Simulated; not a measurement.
# Ca2Al4, r2SCAN: a self-consistent calculation at fixed positions

Program: an electronic-structure code (development build), plane waves with its own PAW datasets. The cell is disordered. It was generated, and needn't be a real material.

## Input

Lengths are in Å, energies in eV and positions fractional. Keys for the starting density, mixing and convergence are left out.

```yaml
crystal:
  lattice:
    - [5.414121, 1.219382, -0.366756]
    - [-0.221326, 5.53918, 0.033667]
    - [-0.257425, -0.275692, 4.738498]
  atoms:
    - { symbol: Ca, position: [0.749272, 0.429487, 0.260261] }
    - { symbol: Ca, position: [0.871815, 0.869155, 0.732524] }
    - { symbol: Al, position: [0.236944, 0.339933, 0.998971] }
    - { symbol: Al, position: [0.565979, 0.959856, 0.183286] }
    - { symbol: Al, position: [0.395201, 0.725616, 0.712185] }
    - { symbol: Al, position: [0.131045, 0.980978, 0.283553] }
kpoints:
  mp_grid: { grid: [4, 4, 4], shift: [0.0, 0.5, 0.5] }
magnetization:
  spin_polarized: false
scf:
  occupations: { method: fermi_dirac }
  lower_state_search: "off"
hamiltonian:
  pseudopotentials: { kind: paw }
  xc: r2scan
basis:
  ecutwfc: 500
```

## Result

- Free energy: -5803.7976 eV per cell, -967.2996 eV per atom (its zero depends on the PAW datasets)
- Energy extrapolated to zero smearing: -5803.7563 eV per cell
- Valence electrons: 32
- k-points at the start of the run: 32
- Spin: not polarised

Electrons near each atom are the smooth valence density's integral over a sphere (radii in Å: Ca 1.40, Al 1.40). The spheres may overlap, only waves up to 11 Å⁻¹ are summed, and the values aren't ionic charges.

| Atom | Electrons |
|---|---|
| Ca 1 | 8.50 |
| Ca 2 | 8.62 |
| Al 3 | 1.91 |
| Al 4 | 2.23 |
| Al 5 | 2.00 |
| Al 6 | 2.11 |

Long-wave Fourier components of the smooth valence density, as the integral over the cell of the density times exp(-iG·r), in electrons:

| h k l | d, Å | Re | Im |
|---|---|---|---|
| 0 1 0 | 5.451 | 0.71 | 3.45 |
| 1 0 0 | 5.429 | 3.71 | 10.2 |
| 0 0 1 | 4.711 | 0.26 | -1.48 |
| 1 1 0 | 4.235 | 2.12 | -0.26 |
| 1 0 -1 | 3.800 | -2.95 | -5.42 |
| 0 1 -1 | 3.613 | 7.65 | -9.52 |
| 1 -1 0 | 3.549 | 3.84 | -4.67 |
| 0 1 1 | 3.518 | -8.33 | 6.85 |
| 1 0 1 | 3.357 | 1.26 | 2.64 |
| 1 1 -1 | 3.352 | 9.96 | 2.56 |
| 1 1 1 | 2.980 | -11.3 | -2.21 |
| 1 -1 -1 | 2.926 | 4.93 | -6.95 |
| 1 -1 1 | 2.751 | -5.18 | 7.82 |
| 0 2 0 | 2.726 | 2.87 | 9.57 |

This state isn't known to be the ground state.
